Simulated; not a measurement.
# Ce2, a composed functional: a self-consistent calculation at fixed positions

Program: an electronic-structure code (development build), plane waves with its own PAW datasets. The cell is strained, with displaced atoms. It was generated, and needn't be a real material.

## Input

Lengths are in Å, energies in eV and positions fractional. Keys for the starting density, mixing and convergence are left out.

```yaml
crystal:
  lattice:
    - [1.53089339, 3.00856793, 0.0034011]
    - [1.52307021, -3.00453848, 0.00155506]
    - [-0.00840337, -0.00161217, -5.23991885]
  atoms:
    - { symbol: Ce, position: [0.12385364, 0.90471497, 0.75636933], spin: 1.0 }
    - { symbol: Ce, position: [0.88704668, 0.08248248, 0.24165572], spin: -1.0 }
kpoints:
  mp_grid: { grid: [7, 7, 4], shift: [0.0, 0.5, 0.5] }
magnetization:
  spin_polarized: true
scf:
  occupations: { method: fermi_dirac }
hamiltonian:
  pseudopotentials: { kind: paw }
  xc: { exchange: r2scan, correlation: pbesol }
basis:
  ecutwfc: 500
```

## Result

- Free energy: -13199.8051 eV per cell, -6599.9026 eV per atom (its zero depends on the PAW datasets)
- Energy extrapolated to zero smearing: -13199.7305 eV per cell
- Valence electrons: 24
- k-points at the start of the run: 98
- Spin: collinear, with every site's spin moment under 0.01 μB

Electrons near each atom are the smooth valence density's integral over a sphere (radii in Å: Ce 1.40). The spheres may overlap, only waves up to 11 Å⁻¹ are summed, and the values aren't ionic charges.

| Atom | Electrons |
|---|---|
| Ce 1 | 9.78 |
| Ce 2 | 9.78 |

Long-wave Fourier components of the smooth valence density, as its integral over the cell times exp(-iG·r), in electrons:

| h k l | d, Å | Re | Im |
|---|---|---|---|
| 0 0 1 | 5.240 | 0.81 | 0.01 |
| 1 -1 0 | 3.006 | 2.48 | -0.18 |
| 1 0 0 | 2.726 | 5.57 | -0.19 |
| 0 1 0 | 2.720 | 6.37 | 0.26 |
| 0 0 2 | 2.620 | -6.76 | -0.08 |
| 1 -1 -1 | 2.608 | -6.36 | 0.51 |
| 1 -1 1 | 2.607 | 6.55 | -0.45 |
| 1 0 -1 | 2.421 | -3.56 | 0.14 |
| 0 1 -1 | 2.417 | 3.17 | 0.11 |
| 1 0 1 | 2.415 | 3.96 | -0.11 |
| 0 1 1 | 2.412 | -2.67 | -0.12 |
| 1 -1 -2 | 1.976 | -0.88 | 0.08 |
| 1 -1 2 | 1.975 | -0.43 | 0.03 |
| 1 0 -2 | 1.892 | -1.64 | 0.08 |

This state isn't known to be the ground state. An open f shell has many self-consistent states, and a run often ends in a higher one.
